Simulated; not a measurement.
# LuN3, PBEsol: a self-consistent calculation at fixed positions

Program: an electronic-structure code (development build), plane waves with its own PAW datasets. The cell is a known structure type with other elements put in, at an estimated volume. It was generated, and needn't be a real material.

## Input

Lengths are in Å, energies in eV and positions fractional. Keys for the starting density, mixing and convergence are left out.

```yaml
crystal:
  lattice:
    - [3.558364, 0.0, 0.0]
    - [0.0, 3.558364, 0.0]
    - [0.0, 0.0, 3.558364]
  atoms:
    - { symbol: Lu, position: [0.0, 0.0, 0.0] }
    - { symbol: "N", position: [0.0, 0.5, 0.5] }
    - { symbol: "N", position: [0.5, 0.0, 0.5] }
    - { symbol: "N", position: [0.5, 0.5, 0.0] }
kpoints:
  mp_grid: { grid: [5, 5, 5], shift: [0.0, 0.0, 0.0] }
magnetization:
  spin_polarized: false
scf:
  occupations: { method: tetrahedron }
  lower_state_search: "off"
hamiltonian:
  pseudopotentials: { kind: paw }
  xc: pbesol
basis:
  ecutwfc: 420
```

## Result

- Free energy: -15742.7232 eV per cell, -3935.6808 eV per atom (its zero depends on the PAW datasets)
- Valence electrons: 40
- k-points at the start of the run: 10
- Spin: not polarised

Electrons near each atom are the smooth valence density's integral over a sphere (radii in Å: Lu 1.40, N 1.02). The spheres may overlap, only waves up to 11 Å⁻¹ are summed, and the values aren't ionic charges.

| Atom | Electrons |
|---|---|
| Lu 1 | 22.95 |
| N 2 | 4.37 |
| N 3 | 4.37 |
| N 4 | 4.37 |

Long-wave Fourier components of the smooth valence density, as its integral over the cell times exp(-iG·r), in electrons:

| h k l | d, Å | Re | Im |
|---|---|---|---|
| 0 0 1 | 3.558 | 15.1 | 0.00 |
| 0 1 0 | 3.558 | 15.1 | 0.00 |
| 1 0 0 | 3.558 | 15.1 | 0.00 |
| 0 1 1 | 2.516 | 12.5 | 0.00 |
| 0 1 -1 | 2.516 | 12.5 | 0.00 |
| 1 0 1 | 2.516 | 12.5 | 0.00 |
| 1 0 -1 | 2.516 | 12.5 | 0.00 |
| 1 1 0 | 2.516 | 12.5 | 0.00 |
| 1 -1 0 | 2.516 | 12.5 | 0.00 |
| 1 1 1 | 2.054 | 19.0 | 0.00 |
| 1 1 -1 | 2.054 | 19.0 | 0.00 |
| 1 -1 1 | 2.054 | 19.0 | 0.00 |
| 1 -1 -1 | 2.054 | 19.0 | 0.00 |
| 0 0 2 | 1.779 | 15.5 | 0.00 |

This state isn't known to be the ground state.
